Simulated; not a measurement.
# LaRu2Si2, PBE: a self-consistent calculation at fixed positions

Program: an electronic-structure code (development build), plane waves with its own PAW datasets. The cell is strained, with displaced atoms. It was generated, and needn't be a real material.

## Input

Lengths are in Å, energies in eV and positions fractional. Keys for the starting density, mixing and convergence are left out.

```yaml
crystal:
  lattice:
    - [-0.008061, 4.10363, -0.15671]
    - [4.094348, -0.008061, -0.048639]
    - [2.100494, 2.23256, -4.943992]
  atoms:
    - { symbol: La, position: [0.993026, 0.996007, 0.004005] }
    - { symbol: Ru, position: [0.705476, 0.248151, 0.508138] }
    - { symbol: Ru, position: [0.24494, 0.722949, 0.490819] }
    - { symbol: Si, position: [0.387741, 0.314564, 0.285477] }
    - { symbol: Si, position: [0.681575, 0.636661, 0.715793] }
kpoints:
  mp_grid: { grid: [5, 5, 4], shift: [0.0, 0.0, 0.0] }
magnetization:
  spin_polarized: false
scf:
  occupations: { method: gaussian, width: 0.0131 }
  lower_state_search: "off"
hamiltonian:
  pseudopotentials: { kind: paw }
  xc: pbe
basis:
  ecutwfc: 420
```

## Result

- Free energy: -19281.6583 eV per cell, -3856.3317 eV per atom (its zero depends on the PAW datasets)
- Energy extrapolated to zero smearing: -19281.6582 eV per cell
- Valence electrons: 51
- k-points at the start of the run: 51
- Spin: not polarised

Electrons near each atom are the smooth valence density's integral over a sphere (radii in Å: La 1.40, Ru 1.40, Si 1.40). The spheres may overlap, only waves up to 11 Å⁻¹ are summed, and the values aren't ionic charges.

| Atom | Electrons |
|---|---|
| La 1 | 8.35 |
| Ru 2 | 15.76 |
| Ru 3 | 15.85 |
| Si 4 | 4.40 |
| Si 5 | 4.39 |

Long-wave Fourier components of the smooth valence density, as its integral over the cell times exp(-iG·r), in electrons:

| h k l | d, Å | Re | Im |
|---|---|---|---|
| 0 0 1 | 4.830 | -20.0 | -0.27 |
| 1 0 1 | 3.878 | 5.02 | 0.94 |
| 0 1 1 | 3.802 | 6.17 | -0.11 |
| 0 1 0 | 3.737 | 1.90 | -0.32 |
| 1 0 0 | 3.671 | 0.61 | 0.26 |
| 1 -1 0 | 2.903 | -12.8 | -1.98 |
| 1 1 1 | 2.887 | -12.5 | -4.69 |
| 1 0 2 | 2.630 | 4.11 | -0.37 |
| 0 1 2 | 2.561 | 0.97 | -0.19 |
| 1 1 2 | 2.559 | 18.6 | 4.20 |
| 1 -1 1 | 2.530 | 18.5 | 1.28 |
| 0 1 -1 | 2.502 | 4.24 | 0.34 |
| 1 -1 -1 | 2.448 | 17.4 | 1.16 |
| 1 0 -1 | 2.442 | 6.21 | 0.39 |

This state isn't known to be the ground state.
